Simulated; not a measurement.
# Tl2C2, PBE: a self-consistent calculation at fixed positions

Program: an electronic-structure code (development build), plane waves with its own PAW datasets. The cell is strained, with displaced atoms. It was generated, and needn't be a real material.

## Input

Lengths are in Å, energies in eV and positions fractional. Keys for the starting density, mixing and convergence are left out.

```yaml
crystal:
  lattice:
    - [4.044054, 0.004593, -4.066656]
    - [-0.035535, 3.989413, -0.040128]
    - [4.022794, -0.075663, 4.045396]
  atoms:
    - { symbol: Tl, position: [0.002738, 0.966915, 0.972499] }
    - { symbol: Tl, position: [0.569962, 0.0508, 0.562829] }
    - { symbol: C, position: [0.013201, 0.46179, 0.493062] }
    - { symbol: C, position: [0.416629, 0.474171, 0.037635] }
kpoints:
  mp_grid: { grid: [3, 5, 3], shift: [0.0, 0.5, 0.0] }
magnetization:
  spin_polarized: false
scf:
  occupations: { method: fermi_dirac }
  lower_state_search: "off"
hamiltonian:
  pseudopotentials: { kind: paw }
  xc: pbe
basis:
  ecutwfc: 420
```

## Result

- Free energy: -23377.0846 eV per cell, -5844.2711 eV per atom (its zero depends on the PAW datasets)
- Energy extrapolated to zero smearing: -23376.9859 eV per cell
- Valence electrons: 34
- k-points at the start of the run: 23
- Spin: not polarised

Electrons near each atom are the smooth valence density's integral over a sphere (radii in Å: Tl 1.40, C 1.06). The spheres may overlap, only waves up to 11 Å⁻¹ are summed, and the values aren't ionic charges.

| Atom | Electrons |
|---|---|
| Tl 1 | 11.08 |
| Tl 2 | 11.08 |
| C 3 | 2.93 |
| C 4 | 2.94 |

Long-wave Fourier components of the smooth valence density, as its integral over the cell times exp(-iG·r), in electrons:

| h k l | d, Å | Re | Im |
|---|---|---|---|
| 1 0 0 | 5.735 | 1.46 | 2.30 |
| 0 0 1 | 5.704 | 0.57 | 4.91 |
| 1 0 -1 | 4.055 | 12.6 | -3.69 |
| 1 0 1 | 4.033 | 9.04 | -5.86 |
| 0 1 0 | 3.988 | 11.3 | -2.08 |
| 0 1 -1 | 3.310 | 0.15 | -0.79 |
| 1 1 0 | 3.277 | 1.41 | 7.76 |
| 1 -1 0 | 3.272 | -0.18 | 0.85 |
| 0 1 1 | 3.228 | 1.19 | 8.44 |
| 1 1 -1 | 2.873 | 16.0 | -0.36 |
| 2 0 0 | 2.868 | 13.7 | -3.85 |
| 1 -1 1 | 2.861 | 16.1 | -3.86 |
| 0 0 2 | 2.852 | 14.5 | -3.16 |
| 1 -1 -1 | 2.816 | 15.6 | -0.34 |

This state isn't known to be the ground state.
